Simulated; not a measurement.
# TmN2H6, PBE: a self-consistent calculation at fixed positions

Program: an electronic-structure code (development build), plane waves with its own PAW datasets. The system is an isolated atom, molecule or cluster in a periodic box.

## Input

Lengths are in Å, energies in eV and positions fractional. Keys for the starting density, mixing and convergence are left out.

```yaml
crystal:
  lattice:
    - [14.312234, 0.0, 0.0]
    - [0.0, 17.041966, 0.0]
    - [0.0, 0.0, 14.449872]
  atoms:
    - { symbol: Tm, position: [0.416203381, 0.477964269, 0.456120775] }
    - { symbol: "N", position: [0.463138099, 0.620795371, 0.475799384] }
    - { symbol: H, position: [0.523697545, 0.626357666, 0.516696542] }
    - { symbol: H, position: [0.477190323, 0.649295983, 0.409706741] }
    - { symbol: H, position: [0.413646807, 0.652609915, 0.509147914] }
    - { symbol: "N", position: [0.533684913, 0.386695227, 0.54396492] }
    - { symbol: H, position: [0.586353193, 0.417509477, 0.573254412] }
    - { symbol: H, position: [0.502982666, 0.36111619, 0.590293259] }
    - { symbol: H, position: [0.562171867, 0.347390085, 0.497500075] }
kpoints:
  mp_grid: { grid: [1, 1, 1], shift: [0.0, 0.0, 0.0] }
magnetization:
  spin_polarized: false
scf:
  occupations: { method: gaussian, width: 0.1635 }
  lower_state_search: "off"
hamiltonian:
  pseudopotentials: { kind: paw }
  xc: pbe
basis:
  ecutwfc: 420
```

## Result

- Free energy: -13775.1084 eV per cell, -1530.5676 eV per atom (its zero depends on the PAW datasets)
- Energy extrapolated to zero smearing: -13774.9992 eV per cell
- Valence electrons: 39
- k-points at the start of the run: 1
- Spin: not polarised

Electrons near each atom are the smooth valence density's integral over a sphere (radii in Å: Tm 1.40, N 1.02, H 0.66). The spheres may overlap, only waves up to 11 Å⁻¹ are summed, and the values aren't ionic charges.

| Atom | Electrons |
|---|---|
| Tm 1 | 20.83 |
| N 2 | 5.37 |
| H 3 | 0.89 |
| H 4 | 0.83 |
| H 5 | 0.96 |
| N 6 | 5.57 |
| H 7 | 0.97 |
| H 8 | 1.18 |
| H 9 | 0.92 |

Long-wave Fourier components of the smooth valence density, as its integral over the cell times exp(-iG·r), in electrons:

| h k l | d, Å | Re | Im |
|---|---|---|---|
| 0 1 0 | 17.042 | -33.7 | -2.75 |
| 0 0 1 | 14.450 | -36.6 | -5.06 |
| 1 0 0 | 14.312 | -34.3 | -11.2 |
| 0 1 1 | 11.021 | 32.9 | 7.53 |
| 0 1 -1 | 11.021 | 30.2 | -2.67 |
| 1 1 0 | 10.960 | 30.2 | 13.1 |
| 1 -1 0 | 10.960 | 28.7 | 8.54 |
| 1 0 1 | 10.169 | 28.5 | 14.7 |
| 1 0 -1 | 10.169 | 36.0 | 6.32 |
| 1 1 1 | 8.732 | -26.4 | -15.9 |
| 1 1 -1 | 8.732 | -30.5 | -8.48 |
| 1 -1 1 | 8.732 | -22.1 | -13.0 |
| 1 -1 -1 | 8.732 | -31.8 | -3.39 |
| 0 2 0 | 8.521 | 21.3 | 5.82 |

This state isn't known to be the ground state.
